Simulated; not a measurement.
# Pd6Zn2, a composed functional: a self-consistent calculation at fixed positions

Program: an electronic-structure code (development build), plane waves with its own PAW datasets. The cell is a known structure type with other elements put in, at an estimated volume. It was generated, and needn't be a real material.

## Input

Lengths are in Å, energies in eV and positions fractional. Keys for the starting density, mixing and convergence are left out.

```yaml
crystal:
  lattice:
    - [4.78192895, 0.0, 0.0]
    - [0.0, 4.78192895, 0.0]
    - [0.0, 0.0, 4.78192895]
  atoms:
    - { symbol: Pd, position: [0.25, 0.0, 0.5] }
    - { symbol: Pd, position: [0.5, 0.75, 0.0] }
    - { symbol: Pd, position: [0.75, 0.0, 0.5] }
    - { symbol: Pd, position: [0.5, 0.25, 0.0] }
    - { symbol: Pd, position: [0.0, 0.5, 0.75] }
    - { symbol: Pd, position: [0.0, 0.5, 0.25] }
    - { symbol: Zn, position: [0.0, 0.0, 0.0] }
    - { symbol: Zn, position: [0.5, 0.5, 0.5] }
kpoints:
  mp_grid: { grid: [4, 4, 4], shift: [0.0, 0.0, 0.0] }
magnetization:
  spin_polarized: false
scf:
  occupations: { method: fermi_dirac }
  lower_state_search: "off"
hamiltonian:
  pseudopotentials: { kind: paw }
  xc: { exchange: { rpw86: 0.78, rpbe: 0.22 }, correlation: pbe }
basis:
  ecutwfc: 420
```

## Result

- Free energy: -48743.2426 eV per cell, -6092.9053 eV per atom (its zero depends on the PAW datasets)
- Energy extrapolated to zero smearing: -48743.1465 eV per cell
- Valence electrons: 132
- k-points at the start of the run: 10
- Spin: not polarised

Electrons near each atom are the smooth valence density's integral over a sphere (radii in Å: Pd 1.40, Zn 1.40). The spheres may overlap, only waves up to 11 Å⁻¹ are summed, and the values aren't ionic charges.

| Atom | Electrons |
|---|---|
| Pd 1 | 17.63 |
| Pd 2 | 17.63 |
| Pd 3 | 17.63 |
| Pd 4 | 17.63 |
| Pd 5 | 17.63 |
| Pd 6 | 17.63 |
| Zn 7 | 11.58 |
| Zn 8 | 11.58 |

Long-wave Fourier components of the smooth valence density, as its integral over the cell times exp(-iG·r), in electrons:

| h k l | d, Å | Re | Im |
|---|---|---|---|
| 0 1 1 | 3.381 | -7.48 | 0.00 |
| 0 1 -1 | 3.381 | -7.48 | 0.00 |
| 1 0 1 | 3.381 | -7.48 | 0.00 |
| 1 0 -1 | 3.381 | -7.48 | 0.00 |
| 1 1 0 | 3.381 | -7.48 | 0.00 |
| 1 -1 0 | 3.381 | -7.48 | 0.00 |
| 0 0 2 | 2.391 | 33.3 | 0.00 |
| 0 2 0 | 2.391 | 33.3 | 0.00 |
| 2 0 0 | 2.391 | 33.3 | 0.00 |
| 0 1 2 | 2.139 | 32.6 | 0.00 |
| 0 1 -2 | 2.139 | 32.6 | 0.00 |
| 0 2 1 | 2.139 | -32.6 | 0.00 |
| 0 2 -1 | 2.139 | -32.6 | 0.00 |
| 1 0 2 | 2.139 | -32.6 | 0.00 |

This state isn't known to be the ground state.
